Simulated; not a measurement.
# ReO6Sr2Zn, HSE06: a self-consistent calculation at fixed positions

Program: an electronic-structure code (development build), plane waves with its own PAW datasets. The cell is strained, with displaced atoms. It was generated, and needn't be a real material.

## Input

Lengths are in Å, energies in eV and positions fractional. Keys for the starting density, mixing and convergence are left out.

```yaml
crystal:
  lattice:
    - [0.054719, 5.433239, -0.050634]
    - [5.500264, 0.054719, 0.062538]
    - [2.732619, 2.780309, -3.936585]
  atoms:
    - { symbol: Re, position: [0.497898, 0.496353, 0.004096] }
    - { symbol: O, position: [0.259903, 0.259026, 0.483784] }
    - { symbol: O, position: [0.765267, 0.728479, 0.518492] }
    - { symbol: O, position: [0.221932, 0.306737, 0.988649] }
    - { symbol: O, position: [0.301761, 0.784762, 0.002597] }
    - { symbol: O, position: [0.783521, 0.691908, 0.010429] }
    - { symbol: O, position: [0.71805, 0.254397, 0.973534] }
    - { symbol: Sr, position: [0.733287, 0.231952, 0.528426] }
    - { symbol: Sr, position: [0.258763, 0.751929, 0.49323] }
    - { symbol: Zn, position: [0.984263, 0.98483, 0.999211] }
kpoints:
  mp_grid: { grid: [2, 2, 3], shift: [0, 0, 0] }
magnetization:
  spin_polarized: false
scf:
  occupations: { method: fermi_dirac }
hamiltonian:
  pseudopotentials: { kind: paw }
  xc: hse06
basis:
  ecutwfc: 420
```

## Result

The hybrid ran on the mesh above. Its free energy and density were then corrected to a 4×4×5 mesh, by adding the change that a PBE run showed between the two meshes.

- Free energy: -24690.6837 eV per cell, -2469.0684 eV per atom (its zero depends on the PAW datasets)
- Valence electrons: 83
- k-points at the start of the run: 8
- Spin: not polarised

Electrons near each atom are the smooth valence density's integral over a sphere (radii in Å: Re 1.40, O 0.95, Sr 1.40, Zn 1.40). The spheres may overlap, only waves up to 11 Å⁻¹ are summed, and the values aren't ionic charges.

| Atom | Electrons |
|---|---|
| Re 1 | 15.10 |
| O 2 | 5.82 |
| O 3 | 5.81 |
| O 4 | 5.79 |
| O 5 | 5.83 |
| O 6 | 5.83 |
| O 7 | 5.90 |
| Sr 8 | 8.09 |
| Sr 9 | 8.08 |
| Zn 10 | 11.90 |

Long-wave Fourier components of the smooth valence density, as its integral over the cell times exp(-iG·r), in electrons:

| h k l | d, Å | Re | Im |
|---|---|---|---|
| 0 1 0 | 4.559 | -4.03 | 0.61 |
| 1 0 1 | 4.513 | -3.69 | 1.16 |
| 0 1 1 | 4.462 | -1.58 | 0.91 |
| 1 0 0 | 4.434 | -2.51 | 0.93 |
| 0 0 1 | 3.941 | 17.7 | 1.49 |
| 1 1 1 | 3.904 | 16.3 | 0.47 |
| 1 -1 0 | 3.825 | 16.2 | -1.78 |
| 1 -1 1 | 2.786 | 14.2 | -1.19 |
| 1 1 0 | 2.777 | 14.3 | 1.43 |
| 1 1 2 | 2.770 | 13.8 | 1.30 |
| 0 2 1 | 2.749 | 17.1 | 3.93 |
| 2 0 1 | 2.716 | 16.9 | 0.69 |
| 1 -1 -1 | 2.706 | 13.8 | 1.32 |
| 0 1 -1 | 2.392 | -1.34 | 0.30 |

This state isn't known to be the ground state.
